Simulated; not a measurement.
# ClTl2O4Yb, a composed functional: a self-consistent calculation at fixed positions

Program: an electronic-structure code (development build), plane waves with its own PAW datasets. The cell is a known structure type with other elements put in, at an estimated volume. It was generated, and needn't be a real material.

## Input

Lengths are in Å, energies in eV and positions fractional. Keys for the starting density, mixing and convergence are left out.

```yaml
crystal:
  lattice:
    - [3.822842, 0.0, 0.0]
    - [0.0, 3.822842, 0.0]
    - [0.0, 0.0, 8.846148]
  atoms:
    - { symbol: Cl, position: [0.0, 0.0, 0.5] }
    - { symbol: Tl, position: [0.5, 0.5, 0.7194] }
    - { symbol: Tl, position: [0.5, 0.5, 0.2806] }
    - { symbol: O, position: [0.5, 0.0, 0.847] }
    - { symbol: O, position: [0.0, 0.5, 0.847] }
    - { symbol: O, position: [0.5, 0.0, 0.153] }
    - { symbol: O, position: [0.0, 0.5, 0.153] }
    - { symbol: Yb, position: [0.0, 0.0, 0.0] }
kpoints:
  mp_grid: { grid: [5, 5, 2], shift: [0.0, 0.0, 0.0] }
magnetization:
  spin_polarized: false
scf:
  occupations: { method: gaussian, width: 0.1159 }
  lower_state_search: "off"
hamiltonian:
  pseudopotentials: { kind: paw }
  xc:
    exchange: { pbe: { weight: 1.0, kappa: 1.094, mu: 0.1629 } }
    correlation: lda
basis:
  ecutwfc: 420
```

## Result

- Free energy: -40071.8684 eV per cell, -5008.9836 eV per atom (its zero depends on the PAW datasets)
- Energy extrapolated to zero smearing: -40071.8351 eV per cell
- Valence electrons: 81
- k-points at the start of the run: 12
- Spin: not polarised

Electrons near each atom are the smooth valence density's integral over a sphere (radii in Å: Cl 1.28, Tl 1.40, O 0.95, Yb 1.40). The spheres may overlap, only waves up to 11 Å⁻¹ are summed, and the values aren't ionic charges.

| Atom | Electrons |
|---|---|
| Cl 1 | 6.15 |
| Tl 2 | 11.26 |
| Tl 3 | 11.26 |
| O 4 | 5.65 |
| O 5 | 5.65 |
| O 6 | 5.65 |
| O 7 | 5.65 |
| Yb 8 | 22.08 |

Long-wave Fourier components of the smooth valence density, as its integral over the cell times exp(-iG·r), in electrons:

| h k l | d, Å | Re | Im |
|---|---|---|---|
| 0 0 1 | 8.846 | 25.0 | 0.00 |
| 0 0 2 | 4.423 | -0.06 | 0.00 |
| 0 1 0 | 3.823 | 6.25 | 0.00 |
| 1 0 0 | 3.823 | 6.25 | 0.00 |
| 0 1 1 | 3.509 | 16.6 | 0.00 |
| 0 1 -1 | 3.509 | 16.6 | 0.00 |
| 1 0 1 | 3.509 | 16.6 | 0.00 |
| 1 0 -1 | 3.509 | 16.6 | 0.00 |
| 0 0 3 | 2.949 | 2.86 | 0.00 |
| 0 1 2 | 2.892 | 31.7 | 0.00 |
| 0 1 -2 | 2.892 | 31.7 | 0.00 |
| 1 0 2 | 2.892 | 31.7 | 0.00 |
| 1 0 -2 | 2.892 | 31.7 | 0.00 |
| 1 1 0 | 2.703 | 13.8 | 0.00 |

This state isn't known to be the ground state.
